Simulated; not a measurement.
# F6TiK2, PBE: a self-consistent calculation at fixed positions

Program: an electronic-structure code (development build), plane waves with its own PAW datasets. The cell is strained, with displaced atoms. It was generated, and needn't be a real material.

## Input

Lengths are in Å, energies in eV and positions fractional. Keys for the starting density, mixing and convergence are left out.

```yaml
crystal:
  lattice:
    - [5.841643, -0.049473, -0.000945]
    - [-2.963666, 5.085139, 0.051478]
    - [-0.00077, 0.047982, 4.697893]
  atoms:
    - { symbol: F, position: [0.112715, 0.840916, 0.189255] }
    - { symbol: F, position: [0.174535, 0.305154, 0.213351] }
    - { symbol: F, position: [0.676942, 0.853925, 0.261029] }
    - { symbol: F, position: [0.892018, 0.208723, 0.744828] }
    - { symbol: F, position: [0.332439, 0.162635, 0.791082] }
    - { symbol: F, position: [0.846957, 0.688589, 0.827034] }
    - { symbol: Ti, position: [0.952517, 0.973254, 0.999823] }
    - { symbol: K, position: [0.325513, 0.677589, 0.709348] }
    - { symbol: K, position: [0.683231, 0.338163, 0.275956] }
kpoints:
  mp_grid: { grid: [4, 4, 4], shift: [0.5, 0.5, 0.5] }
magnetization:
  spin_polarized: false
scf:
  occupations: { method: fermi_dirac, width: 0.085 }
  lower_state_search: "off"
hamiltonian:
  pseudopotentials: { kind: paw }
  xc: pbe
basis:
  ecutwfc: 420
```

## Result

- Free energy: -10436.4533 eV per cell, -1159.6059 eV per atom (its zero depends on the PAW datasets)
- Energy extrapolated to zero smearing: -10436.4533 eV per cell
- Valence electrons: 72
- k-points at the start of the run: 32
- Spin: not polarised

Electrons near each atom are the smooth valence density's integral over a sphere (radii in Å: F 0.96, Ti 1.40, K 1.40). The spheres may overlap, only waves up to 11 Å⁻¹ are summed, and the values aren't ionic charges.

| Atom | Electrons |
|---|---|
| F 1 | 6.78 |
| F 2 | 6.69 |
| F 3 | 6.72 |
| F 4 | 6.69 |
| F 5 | 6.67 |
| F 6 | 6.81 |
| Ti 7 | 12.86 |
| K 8 | 7.81 |
| K 9 | 7.82 |

Long-wave Fourier components of the smooth valence density, as its integral over the cell times exp(-iG·r), in electrons:

| h k l | d, Å | Re | Im |
|---|---|---|---|
| 1 -1 0 | 5.096 | 11.8 | -0.01 |
| 0 1 0 | 5.059 | 10.5 | 0.32 |
| 1 0 0 | 5.022 | 13.5 | 2.31 |
| 0 0 1 | 4.697 | 14.2 | -0.40 |
| 0 1 1 | 3.478 | 8.91 | 1.06 |
| 1 -1 -1 | 3.472 | 12.8 | -1.98 |
| 1 0 1 | 3.448 | 15.2 | 0.82 |
| 1 -1 1 | 3.436 | 10.8 | -7.45 |
| 1 0 -1 | 3.413 | 7.93 | 0.25 |
| 0 1 -1 | 3.408 | 8.89 | 3.89 |
| 1 -2 0 | 2.942 | 6.94 | -0.85 |
| 2 -1 0 | 2.921 | 6.95 | 0.14 |
| 1 1 0 | 2.900 | 4.12 | 2.09 |
| 2 -2 0 | 2.548 | -12.9 | -0.75 |

This state isn't known to be the ground state.
